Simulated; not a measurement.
# BSi2Ni6, a composed functional: a self-consistent calculation at fixed positions

Program: an electronic-structure code (development build), plane waves with its own PAW datasets. The cell is strained, with displaced atoms. It was generated, and needn't be a real material.

## Input

Lengths are in Å, energies in eV and positions fractional. Keys for the starting density, mixing and convergence are left out.

```yaml
crystal:
  lattice:
    - [5.849417, -0.037199, -0.073732]
    - [-2.956924, 5.138928, 0.023948]
    - [-0.034964, -0.007074, 2.82244]
  atoms:
    - { symbol: B, position: [0.998246, 0.003426, 0.493184] }
    - { symbol: Si, position: [0.330189, 0.668063, 0.994188] }
    - { symbol: Si, position: [0.666291, 0.331437, 0.000766] }
    - { symbol: Ni, position: [0.606509, 0.00599, 0.499477] }
    - { symbol: Ni, position: [0.393786, 0.392757, 0.486369] }
    - { symbol: Ni, position: [0.995054, 0.603294, 0.490716] }
    - { symbol: Ni, position: [0.245605, 0.991846, 0.997057] }
    - { symbol: Ni, position: [0.75326, 0.757701, 0.00281] }
    - { symbol: Ni, position: [0.002964, 0.246735, 0.976856] }
kpoints:
  mp_grid: { grid: [4, 4, 6], shift: [0.0, 0.0, 0.0] }
magnetization:
  spin_polarized: false
scf:
  occupations: { method: fermi_dirac }
  lower_state_search: "off"
hamiltonian:
  pseudopotentials: { kind: paw }
  xc: { exchange: { rpbe: 0.72, rpw86: 0.28 }, correlation: pbesol }
basis:
  ecutwfc: 420
```

## Result

- Free energy: -36583.8712 eV per cell, -4064.8746 eV per atom (its zero depends on the PAW datasets)
- Energy extrapolated to zero smearing: -36583.8060 eV per cell
- Valence electrons: 119
- k-points at the start of the run: 52
- Spin: not polarised

Electrons near each atom are the smooth valence density's integral over a sphere (radii in Å: B 1.15, Si 1.40, Ni 1.38). The spheres may overlap, only waves up to 11 Å⁻¹ are summed, and the values aren't ionic charges.

| Atom | Electrons |
|---|---|
| B 1 | 3.30 |
| Si 2 | 4.35 |
| Si 3 | 4.37 |
| Ni 4 | 18.49 |
| Ni 5 | 18.43 |
| Ni 6 | 18.48 |
| Ni 7 | 18.61 |
| Ni 8 | 18.58 |
| Ni 9 | 18.62 |

Long-wave Fourier components of the smooth valence density, as its integral over the cell times exp(-iG·r), in electrons:

| h k l | d, Å | Re | Im |
|---|---|---|---|
| 0 1 0 | 5.120 | 7.66 | -0.17 |
| 1 -1 0 | 5.106 | 6.57 | -0.24 |
| 1 0 0 | 5.050 | 7.45 | 0.22 |
| 1 -2 0 | 2.964 | -28.6 | 3.13 |
| 1 1 0 | 2.932 | -27.2 | 3.71 |
| 2 -1 0 | 2.924 | -26.7 | -3.06 |
| 0 0 1 | 2.822 | 0.50 | -0.05 |
| 0 2 0 | 2.560 | 6.54 | 1.15 |
| 2 -2 0 | 2.553 | 6.93 | 2.50 |
| 2 0 0 | 2.525 | 6.20 | 0.13 |
| 1 -1 -1 | 2.490 | 20.2 | 1.39 |
| 1 0 -1 | 2.489 | 18.3 | -2.56 |
| 0 1 -1 | 2.477 | 16.9 | -0.10 |
| 0 1 1 | 2.466 | 20.3 | 3.01 |

This state isn't known to be the ground state.
